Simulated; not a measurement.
# TlPr3, r2SCAN +U: a self-consistent calculation at fixed positions

Program: an electronic-structure code (development build), plane waves with its own PAW datasets. The cell is a slab in vacuum. It was generated, and needn't be a real material.

## Input

Lengths are in Å, energies in eV and positions fractional. Keys for the starting density, mixing and convergence are left out.

```yaml
crystal:
  lattice:
    - [4.9485, 0.0, 0.0]
    - [-0.243452, -5.015932, 0.0]
    - [0.0, 0.0, 19.47541423]
  atoms:
    - { symbol: Tl, position: [0.954657, 0.956447, 0.56355229], spin: 0.0 }
    - { symbol: Pr, position: [0.468016, 0.478958, 0.55640191], spin: 2.0 }
    - { symbol: Pr, position: [0.445789, 0.009683, 0.43644771], spin: 2.0 }
    - { symbol: Pr, position: [0.985749, 0.457542, 0.44426274], spin: 2.0 }
kpoints:
  mp_grid: { grid: [4, 4, 1], shift: [0.0, 0.5, 0.0] }
magnetization:
  spin_polarized: true
scf:
  occupations: { method: fermi_dirac, width: 0.0177 }
hamiltonian:
  pseudopotentials: { kind: paw }
  xc: r2scan
  hubbard:
    projectors: all-electron-ortho-atomic
    sites: [{ species: Pr, l: f, u: 6.7, j: 0.79 }]
efield:
  axis: 3
  dipole_correction: true
  amplitude: 0.13
basis:
  ecutwfc: 500
```

## Result

- Free energy: -32302.9536 eV per cell, -8075.7384 eV per atom (its zero depends on the PAW datasets)
- Energy extrapolated to zero smearing: -32302.9527 eV per cell
- Valence electrons: 52
- k-points at the start of the run: 8
- Spin: collinear
- Total spin moment of the cell: about 8.0 μB

Electrons near each atom are the smooth valence density's integral over a sphere (radii in Å: Tl 1.40, Pr 1.40). The spheres may overlap, only waves up to 11 Å⁻¹ are summed, and the values aren't ionic charges. The spin moments are the program's own, from other spheres that don't overlap.

| Atom | Electrons | Spin moment, μB |
|---|---|---|
| Tl 1 | 11.35 | -0.19 |
| Pr 2 | 10.41 | 2.42 |
| Pr 3 | 10.44 | 2.42 |
| Pr 4 | 10.48 | 2.42 |

Long-wave Fourier components of the smooth valence density, as its integral over the cell times exp(-iG·r), in electrons:

| h k l | d, Å | Re | Im |
|---|---|---|---|
| 0 0 1 | 19.475 | -47.3 | 0.08 |
| 0 0 2 | 9.738 | 34.8 | -0.34 |
| 0 0 3 | 6.492 | -18.6 | 0.71 |
| 0 1 0 | 5.016 | 1.08 | -1.41 |
| 1 0 0 | 4.943 | 1.41 | -1.17 |
| 0 0 4 | 4.869 | 2.76 | -0.96 |
| 0 1 1 | 4.857 | -2.38 | 1.65 |
| 0 1 -1 | 4.857 | 1.02 | 1.03 |
| 1 0 1 | 4.791 | -2.67 | 2.09 |
| 1 0 -1 | 4.791 | 0.11 | 0.06 |
| 0 1 2 | 4.459 | 2.64 | -1.71 |
| 0 1 -2 | 4.459 | -3.31 | -0.57 |
| 1 0 2 | 4.407 | 3.33 | -2.46 |
| 1 0 -2 | 4.407 | -1.46 | 0.81 |

This state isn't known to be the ground state. An open f shell has many self-consistent states, and a run often ends in a higher one.
